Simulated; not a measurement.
# K2P2BrMn, HSE06: a self-consistent calculation at fixed positions

Program: an electronic-structure code (development build), plane waves with its own PAW datasets. The cell is a crystal's, with a point defect. It was generated, and needn't be a real material.

## Input

Lengths are in Å, energies in eV and positions fractional. Keys for the starting density, mixing and convergence are left out.

```yaml
crystal:
  lattice:
    - [4.493055, 0.052427, 0.102281]
    - [0.052427, 4.424549, -0.085185]
    - [0.183962, -0.153212, 8.121739]
  atoms:
    - { symbol: K, position: [0.944325, 0.495306, 0.608343], spin: 0.0 }
    - { symbol: K, position: [0.510369, 0.142482, 0.356993], spin: 0.0 }
    - { symbol: P, position: [0.977788, 0.515748, 0.186538], spin: 0.0 }
    - { symbol: P, position: [0.448699, 0.039019, 0.81135], spin: 0.0 }
    - { symbol: Br, position: [0.999389, 0.007542, 0.024993], spin: 0.0 }
    - { symbol: Mn, position: [0.458748, 0.441382, 0.99635], spin: 4.5 }
kpoints:
  mp_grid: { grid: [2, 2, 1], shift: [0, 0, 0] }
magnetization:
  spin_polarized: true
scf:
  occupations: { method: fermi_dirac }
hamiltonian:
  pseudopotentials: { kind: paw }
  xc: hse06
basis:
  ecutwfc: 420
```

## Result

The hybrid ran on the mesh above. Its free energy and density were then corrected to a 4×4×3 mesh, by adding the change that a PBE run showed between the two meshes.

- Free energy: -11271.5157 eV per cell, -1878.5860 eV per atom (its zero depends on the PAW datasets)
- Valence electrons: 50
- k-points at the start of the run: 4
- Spin: collinear
- Total spin moment of the cell: about 3.9 μB

Electrons near each atom are the smooth valence density's integral over a sphere (radii in Å: K 1.40, P 1.39, Br 1.40, Mn 1.40). The spheres may overlap, only waves up to 11 Å⁻¹ are summed, and the values aren't ionic charges. The spin moments are the program's own, from other spheres that don't overlap.

| Atom | Electrons | Spin moment, μB |
|---|---|---|
| K 1 | 7.83 | -0.02 |
| K 2 | 7.86 | 0.01 |
| P 3 | 4.39 | -0.01 |
| P 4 | 4.41 | -0.25 |
| Br 5 | 6.13 | -0.12 |
| Mn 6 | 13.98 | 4.11 |

Long-wave Fourier components of the smooth valence density, as its integral over the cell times exp(-iG·r), in electrons:

| h k l | d, Å | Re | Im |
|---|---|---|---|
| 0 0 1 | 8.111 | 12.3 | -1.76 |
| 1 0 0 | 4.489 | -7.65 | -1.07 |
| 0 1 0 | 4.421 | -9.41 | -10.5 |
| 0 0 2 | 4.055 | 11.4 | -0.86 |
| 1 0 1 | 4.006 | -7.69 | -2.77 |
| 0 1 -1 | 3.947 | -1.97 | 1.01 |
| 1 0 -1 | 3.853 | -8.27 | -7.38 |
| 0 1 1 | 3.820 | -7.25 | -3.99 |
| 1 1 0 | 3.190 | -0.40 | 8.29 |
| 1 -1 0 | 3.111 | 1.49 | -8.00 |
| 1 0 2 | 3.081 | -3.12 | -15.8 |
| 0 1 -2 | 3.048 | -13.0 | -12.1 |
| 1 1 1 | 2.973 | 19.4 | 3.85 |
| 1 -1 1 | 2.964 | 16.2 | 1.77 |

This state isn't known to be the ground state.
